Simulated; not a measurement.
# Li3In2As12, r2SCAN: a self-consistent calculation at fixed positions

Program: an electronic-structure code (development build), plane waves with its own PAW datasets. The cell is a stack of two films. It was generated, and needn't be a real material.

## Input

Lengths are in Å, energies in eV and positions fractional. Keys for the starting density, mixing and convergence are left out.

```yaml
crystal:
  lattice:
    - [4.39415, 0.021621, -0.013822]
    - [2.050427, 3.693897, -0.09087]
    - [-0.068573, -0.497829, 22.687632]
  atoms:
    - { symbol: Li, position: [0.794139, 0.627066, 0.133661] }
    - { symbol: Li, position: [0.373816, 0.406479, 0.177955] }
    - { symbol: Li, position: [0.158226, 0.978355, 0.075608] }
    - { symbol: In, position: [0.123292, 0.025193, 0.242262] }
    - { symbol: In, position: [0.42712, 0.328665, 0.03261] }
    - { symbol: As, position: [0.619183, 0.099259, 0.321041] }
    - { symbol: As, position: [0.455673, 0.755143, 0.430353] }
    - { symbol: As, position: [0.189357, 0.378111, 0.54902] }
    - { symbol: As, position: [0.868704, 0.029002, 0.668146] }
    - { symbol: As, position: [0.62733, 0.627519, 0.785696] }
    - { symbol: As, position: [0.320432, 0.339118, 0.908696] }
    - { symbol: As, position: [0.118856, 0.404306, 0.378393] }
    - { symbol: As, position: [0.964562, 0.920872, 0.502053] }
    - { symbol: As, position: [0.660967, 0.650117, 0.609032] }
    - { symbol: As, position: [0.360684, 0.289124, 0.729108] }
    - { symbol: As, position: [0.165417, 0.883471, 0.85353] }
    - { symbol: As, position: [0.868415, 0.518823, 0.971186] }
kpoints:
  mp_grid: { grid: [5, 5, 1], shift: [0.5, 0.0, 0.0] }
magnetization:
  spin_polarized: false
scf:
  occupations: { method: cold, width: 0.1074 }
  lower_state_search: "off"
hamiltonian:
  pseudopotentials: { kind: paw }
  xc: r2scan
basis:
  ecutwfc: 500
```

## Result

- Free energy: -70209.7652 eV per cell, -4129.9862 eV per atom (its zero depends on the PAW datasets)
- Energy extrapolated to zero smearing: -70209.7661 eV per cell
- Valence electrons: 215
- k-points at the start of the run: 13
- Spin: not polarised

Electrons near each atom are the smooth valence density's integral over a sphere (radii in Å: Li 1.40, In 1.40, As 1.40). The spheres may overlap, only waves up to 11 Å⁻¹ are summed, and the values aren't ionic charges.

| Atom | Electrons |
|---|---|
| Li 1 | 2.49 |
| Li 2 | 2.63 |
| Li 3 | 2.75 |
| In 4 | 11.37 |
| In 5 | 11.54 |
| As 6 | 14.04 |
| As 7 | 13.89 |
| As 8 | 14.12 |
| As 9 | 14.02 |
| As 10 | 14.00 |
| As 11 | 14.21 |
| As 12 | 13.97 |
| As 13 | 14.07 |
| As 14 | 13.98 |
| As 15 | 13.97 |
| As 16 | 14.10 |
| As 17 | 14.21 |

Long-wave Fourier components of the smooth valence density, as its integral over the cell times exp(-iG·r), in electrons:

| h k l | d, Å | Re | Im |
|---|---|---|---|
| 0 0 1 | 22.670 | -21.9 | 27.2 |
| 0 0 2 | 11.335 | 9.76 | 22.9 |
| 0 0 3 | 7.557 | 14.4 | 6.50 |
| 0 0 4 | 5.668 | 4.84 | -2.57 |
| 0 0 5 | 4.534 | 4.02 | 4.05 |
| 1 0 0 | 3.831 | -1.98 | -17.0 |
| 1 0 1 | 3.788 | -12.4 | -12.5 |
| 0 0 6 | 3.778 | -0.90 | -12.3 |
| 1 0 -1 | 3.767 | -2.34 | -2.17 |
| 1 1 0 | 3.715 | -13.0 | 8.01 |
| 1 1 -1 | 3.683 | -0.47 | -3.62 |
| 0 1 0 | 3.681 | -9.38 | -9.13 |
| 0 1 -1 | 3.659 | -7.82 | 1.41 |
| 1 1 1 | 3.649 | 2.75 | 1.56 |

This state isn't known to be the ground state.
